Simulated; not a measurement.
# Li2O8P2Ni2, a composed functional: a self-consistent calculation at fixed positions

Program: an electronic-structure code (development build), plane waves with its own PAW datasets. The cell is strained, with displaced atoms. It was generated, and needn't be a real material.

## Input

Lengths are in Å, energies in eV and positions fractional. Keys for the starting density, mixing and convergence are left out.

```yaml
crystal:
  lattice:
    - [2.736586, 4.151939, 0.000583]
    - [2.735218, -4.151037, -0.000373]
    - [-0.00024, -0.000721, -6.254603]
  atoms:
    - { symbol: Li, position: [0.665973, 0.31554, 0.757472] }
    - { symbol: Li, position: [0.322344, 0.673718, 0.254845] }
    - { symbol: O, position: [0.249104, 0.751974, 0.950483] }
    - { symbol: O, position: [0.747739, 0.24264, 0.452101] }
    - { symbol: O, position: [0.77177, 0.251789, 0.047118] }
    - { symbol: O, position: [0.239511, 0.765831, 0.543822] }
    - { symbol: P, position: [0.346069, 0.637802, 0.746542] }
    - { symbol: P, position: [0.655924, 0.362149, 0.246133] }
    - { symbol: O, position: [0.693103, 0.759908, 0.751013] }
    - { symbol: O, position: [0.311743, 0.238915, 0.252989] }
    - { symbol: O, position: [0.771906, 0.712291, 0.231995] }
    - { symbol: O, position: [0.248225, 0.304595, 0.744824] }
    - { symbol: Ni, position: [0.008391, 0.993032, 0.996684] }
    - { symbol: Ni, position: [0.998494, 0.999218, 0.497984] }
kpoints:
  mp_grid: { grid: [4, 4, 3], shift: [0.5, 0.5, 0.5] }
magnetization:
  spin_polarized: false
scf:
  occupations: { method: fermi_dirac }
  lower_state_search: "off"
hamiltonian:
  pseudopotentials: { kind: paw }
  xc: { exchange: r2scan, correlation: pbe }
basis:
  ecutwfc: 500
```

## Result

- Free energy: -18172.8360 eV per cell, -1298.0597 eV per atom (its zero depends on the PAW datasets)
- Energy extrapolated to zero smearing: -18172.6705 eV per cell
- Valence electrons: 100
- k-points at the start of the run: 24
- Spin: not polarised

Electrons near each atom are the smooth valence density's integral over a sphere (radii in Å: Li 1.40, O 0.95, P 1.39, Ni 1.38). The spheres may overlap, only waves up to 11 Å⁻¹ are summed, and the values aren't ionic charges.

| Atom | Electrons |
|---|---|
| Li 1 | 3.24 |
| Li 2 | 3.18 |
| O 3 | 5.93 |
| O 4 | 5.91 |
| O 5 | 5.92 |
| O 6 | 5.89 |
| P 7 | 9.21 |
| P 8 | 9.04 |
| O 9 | 5.89 |
| O 10 | 5.90 |
| O 11 | 5.87 |
| O 12 | 5.95 |
| Ni 13 | 17.36 |
| Ni 14 | 17.34 |

Long-wave Fourier components of the smooth valence density, as its integral over the cell times exp(-iG·r), in electrons:

| h k l | d, Å | Re | Im |
|---|---|---|---|
| 0 0 1 | 6.255 | 0.39 | 0.11 |
| 1 0 0 | 4.570 | 23.7 | -0.75 |
| 0 1 0 | 4.568 | 23.9 | 0.83 |
| 1 -1 0 | 4.152 | 24.6 | -1.81 |
| 1 0 -1 | 3.690 | -5.96 | 0.77 |
| 1 0 1 | 3.689 | 6.92 | -0.45 |
| 0 1 1 | 3.689 | -6.79 | 0.93 |
| 0 1 -1 | 3.689 | 5.15 | 1.37 |
| 1 -1 -1 | 3.459 | 7.83 | -1.08 |
| 1 -1 1 | 3.458 | -7.38 | -0.34 |
| 0 0 2 | 3.127 | 17.6 | 0.27 |
| 1 1 0 | 2.736 | 32.1 | 0.85 |
| 1 0 -2 | 2.581 | 29.9 | -0.54 |
| 0 1 2 | 2.581 | 30.5 | 1.73 |

This state isn't known to be the ground state.
